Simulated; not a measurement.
# PBO4Ge, a composed functional: a self-consistent calculation at fixed positions

Program: an electronic-structure code (development build), plane waves with its own PAW datasets. The cell is a crystal's, with a point defect. It was generated, and needn't be a real material.

## Input

Lengths are in Å, energies in eV and positions fractional. Keys for the starting density, mixing and convergence are left out.

```yaml
crystal:
  lattice:
    - [0.015518, 4.814604, -0.033786]
    - [4.88254, 0.015518, 0.021112]
    - [2.432849, 2.440954, -3.719264]
  atoms:
    - { symbol: P, position: [0.018893, 0.021016, 0.01926] }
    - { symbol: B, position: [0.770318, 0.256685, 0.503911] }
    - { symbol: O, position: [0.397625, 0.278706, 0.736986] }
    - { symbol: O, position: [0.708003, 0.098423, 0.304314] }
    - { symbol: O, position: [0.840853, 0.015996, 0.741063] }
    - { symbol: O, position: [0.996104, 0.608671, 0.267952] }
    - { symbol: Ge, position: [0.292058, 0.909886, 0.370437] }
kpoints:
  mp_grid: { grid: [5, 5, 5], shift: [0.0, 0.0, 0.0] }
magnetization:
  spin_polarized: false
scf:
  occupations: { method: gaussian, width: 0.0669 }
  lower_state_search: "off"
hamiltonian:
  pseudopotentials: { kind: paw }
  xc: { exchange: { rpbe: 0.17, b88: 0.83 }, correlation: lyp }
basis:
  ecutwfc: 420
```

## Result

- Free energy: -7495.1070 eV per cell, -1070.7296 eV per atom (its zero depends on the PAW datasets)
- Energy extrapolated to zero smearing: -7495.1053 eV per cell
- Valence electrons: 46
- k-points at the start of the run: 63
- Spin: not polarised

Electrons near each atom are the smooth valence density's integral over a sphere (radii in Å: P 1.39, B 1.15, O 0.95, Ge 1.40). The spheres may overlap, only waves up to 11 Å⁻¹ are summed, and the values aren't ionic charges.

| Atom | Electrons |
|---|---|
| P 1 | 6.53 |
| B 2 | 4.14 |
| O 3 | 5.82 |
| O 4 | 5.85 |
| O 5 | 5.81 |
| O 6 | 5.80 |
| Ge 7 | 12.72 |

Long-wave Fourier components of the smooth valence density, as its integral over the cell times exp(-iG·r), in electrons:

| h k l | d, Å | Re | Im |
|---|---|---|---|
| 0 1 0 | 4.096 | 16.1 | -1.30 |
| 1 0 1 | 4.066 | -0.01 | 0.21 |
| 0 1 1 | 4.063 | 5.33 | -4.55 |
| 1 0 0 | 4.014 | 2.35 | -3.06 |
| 0 0 1 | 3.712 | -9.46 | -7.66 |
| 1 1 1 | 3.439 | -9.80 | 4.60 |
| 1 -1 0 | 3.417 | -8.49 | -5.78 |
| 1 -1 1 | 2.534 | 1.84 | 18.4 |
| 1 1 2 | 2.528 | 9.00 | -9.22 |
| 1 1 0 | 2.518 | 3.39 | 3.96 |
| 1 -1 -1 | 2.494 | 12.5 | -11.5 |
| 0 2 1 | 2.441 | -3.35 | -8.65 |
| 2 0 1 | 2.407 | 1.46 | 0.78 |
| 0 1 -1 | 2.215 | -11.9 | 0.38 |

This state isn't known to be the ground state.
